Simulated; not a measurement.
# GaTa4Se8, a composed functional: a self-consistent calculation at fixed positions

Program: an electronic-structure code (development build), plane waves with its own PAW datasets. The cell is strained, with displaced atoms. It was generated, and needn't be a real material.

## Input

Lengths are in Å, energies in eV and positions fractional. Keys for the starting density, mixing and convergence are left out.

```yaml
crystal:
  lattice:
    - [-0.128618, 5.320907, 5.391792]
    - [5.227416, -0.045843, 5.309016]
    - [5.242674, 5.253389, -0.0611]
  atoms:
    - { symbol: Ga, position: [0.993698, 0.00329, 0.999458] }
    - { symbol: Ta, position: [0.596366, 0.603302, 0.616089] }
    - { symbol: Ta, position: [0.199867, 0.587631, 0.603293] }
    - { symbol: Ta, position: [0.60972, 0.57964, 0.206514] }
    - { symbol: Ta, position: [0.603633, 0.194874, 0.586314] }
    - { symbol: Se, position: [0.368937, 0.355227, 0.364605] }
    - { symbol: Se, position: [0.906849, 0.363599, 0.361094] }
    - { symbol: Se, position: [0.36095, 0.359702, 0.912146] }
    - { symbol: Se, position: [0.367506, 0.894899, 0.371141] }
    - { symbol: Se, position: [0.863682, 0.859428, 0.876378] }
    - { symbol: Se, position: [0.403066, 0.867536, 0.870559] }
    - { symbol: Se, position: [0.87374, 0.852883, 0.404768] }
    - { symbol: Se, position: [0.860979, 0.401218, 0.863498] }
kpoints:
  mp_grid: { grid: [3, 3, 3], shift: [0.0, 0.0, 0.0] }
magnetization:
  spin_polarized: false
scf:
  occupations: { method: fermi_dirac }
  lower_state_search: "off"
hamiltonian:
  pseudopotentials: { kind: paw }
  xc:
    exchange: { pbe: { weight: 1.0, kappa: 1.128, mu: 0.1658 } }
    correlation: lda
basis:
  ecutwfc: 420
```

## Result

- Free energy: -87430.2799 eV per cell, -6725.4061 eV per atom (its zero depends on the PAW datasets)
- Energy extrapolated to zero smearing: -87430.1752 eV per cell
- Valence electrons: 193
- k-points at the start of the run: 14
- Spin: not polarised

Electrons near each atom are the smooth valence density's integral over a sphere (radii in Å: Ga 1.40, Ta 1.40, Se 1.40). The spheres may overlap, only waves up to 11 Å⁻¹ are summed, and the values aren't ionic charges.

| Atom | Electrons |
|---|---|
| Ga 1 | 12.03 |
| Ta 2 | 11.08 |
| Ta 3 | 11.12 |
| Ta 4 | 11.19 |
| Ta 5 | 11.15 |
| Se 6 | 15.29 |
| Se 7 | 15.24 |
| Se 8 | 15.18 |
| Se 9 | 15.20 |
| Se 10 | 15.08 |
| Se 11 | 15.09 |
| Se 12 | 15.12 |
| Se 13 | 15.14 |

Long-wave Fourier components of the smooth valence density, as its integral over the cell times exp(-iG·r), in electrons:

| h k l | d, Å | Re | Im |
|---|---|---|---|
| 1 0 0 | 6.262 | -10.7 | 9.40 |
| 0 0 1 | 6.156 | -10.1 | 7.47 |
| 0 1 0 | 6.134 | -12.2 | 7.26 |
| 1 1 1 | 6.063 | -8.56 | -9.45 |
| 1 1 0 | 5.380 | 8.85 | 0.28 |
| 1 0 1 | 5.309 | 11.2 | 0.33 |
| 0 1 1 | 5.297 | 8.85 | 0.09 |
| 1 0 -1 | 3.826 | 14.5 | 1.31 |
| 1 -1 0 | 3.790 | 14.3 | -2.00 |
| 2 1 1 | 3.786 | 14.0 | 2.38 |
| 0 1 -1 | 3.772 | 16.0 | -0.61 |
| 1 2 1 | 3.725 | 13.2 | 0.72 |
| 1 1 2 | 3.711 | 13.5 | 4.49 |
| 2 1 0 | 3.269 | 15.4 | 11.7 |

This state isn't known to be the ground state.
